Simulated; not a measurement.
# Ca2Ni2Ge2Bi2, a composed functional: a self-consistent calculation at fixed positions

Program: an electronic-structure code (development build), plane waves with its own PAW datasets. The cell is a known structure type with other elements put in, at an estimated volume. It was generated, and needn't be a real material.

## Input

Lengths are in Å, energies in eV and positions fractional. Keys for the starting density, mixing and convergence are left out.

```yaml
crystal:
  lattice:
    - [4.480444, 0.0, 0.0]
    - [0.0, 4.480444, 0.0]
    - [0.0, 0.0, 8.692768]
  atoms:
    - { symbol: Ca, position: [0.25, 0.25, 0.15473] }
    - { symbol: Ca, position: [0.75, 0.75, 0.84527] }
    - { symbol: Ni, position: [0.75, 0.25, 0.5] }
    - { symbol: Ni, position: [0.25, 0.75, 0.5] }
    - { symbol: Ge, position: [0.25, 0.25, 0.65441] }
    - { symbol: Ge, position: [0.75, 0.75, 0.34559] }
    - { symbol: Bi, position: [0.75, 0.25, 0.0] }
    - { symbol: Bi, position: [0.25, 0.75, 0.0] }
kpoints:
  mp_grid: { grid: [4, 4, 2], shift: [0.5, 0.5, 0.5] }
magnetization:
  spin_polarized: false
scf:
  occupations: { method: fermi_dirac }
  lower_state_search: "off"
hamiltonian:
  pseudopotentials: { kind: paw }
  xc: { exchange: r2scan, correlation: pbesol }
basis:
  ecutwfc: 500
```

## Result

- Free energy: -48811.8908 eV per cell, -6101.4864 eV per atom (its zero depends on the PAW datasets)
- Energy extrapolated to zero smearing: -48811.8570 eV per cell
- Valence electrons: 114
- k-points at the start of the run: 3
- Spin: not polarised

Electrons near each atom are the smooth valence density's integral over a sphere (radii in Å: Ca 1.40, Ni 1.38, Ge 1.40, Bi 1.40). The spheres may overlap, only waves up to 11 Å⁻¹ are summed, and the values aren't ionic charges.

| Atom | Electrons |
|---|---|
| Ca 1 | 8.94 |
| Ca 2 | 8.94 |
| Ni 3 | 17.31 |
| Ni 4 | 17.31 |
| Ge 5 | 12.75 |
| Ge 6 | 12.75 |
| Bi 7 | 13.35 |
| Bi 8 | 13.35 |

Long-wave Fourier components of the smooth valence density, as its integral over the cell times exp(-iG·r), in electrons:

| h k l | d, Å | Re | Im |
|---|---|---|---|
| 0 0 1 | 8.693 | -11.9 | 0.00 |
| 0 0 2 | 4.346 | 39.3 | 0.00 |
| 0 1 1 | 3.983 | 6.98 | 0.00 |
| 0 1 -1 | 3.983 | -6.98 | 0.00 |
| 1 0 1 | 3.983 | 6.98 | 0.00 |
| 1 0 -1 | 3.983 | -6.98 | 0.00 |
| 1 1 0 | 3.168 | 13.3 | 0.00 |
| 1 -1 0 | 3.168 | -13.3 | 0.00 |
| 0 1 2 | 3.120 | -29.3 | 0.00 |
| 0 1 -2 | 3.120 | 29.3 | 0.00 |
| 1 0 2 | 3.120 | -29.3 | 0.00 |
| 1 0 -2 | 3.120 | 29.3 | 0.00 |
| 1 1 1 | 2.977 | -6.84 | 0.00 |
| 1 1 -1 | 2.977 | -6.84 | 0.00 |

This state isn't known to be the ground state.
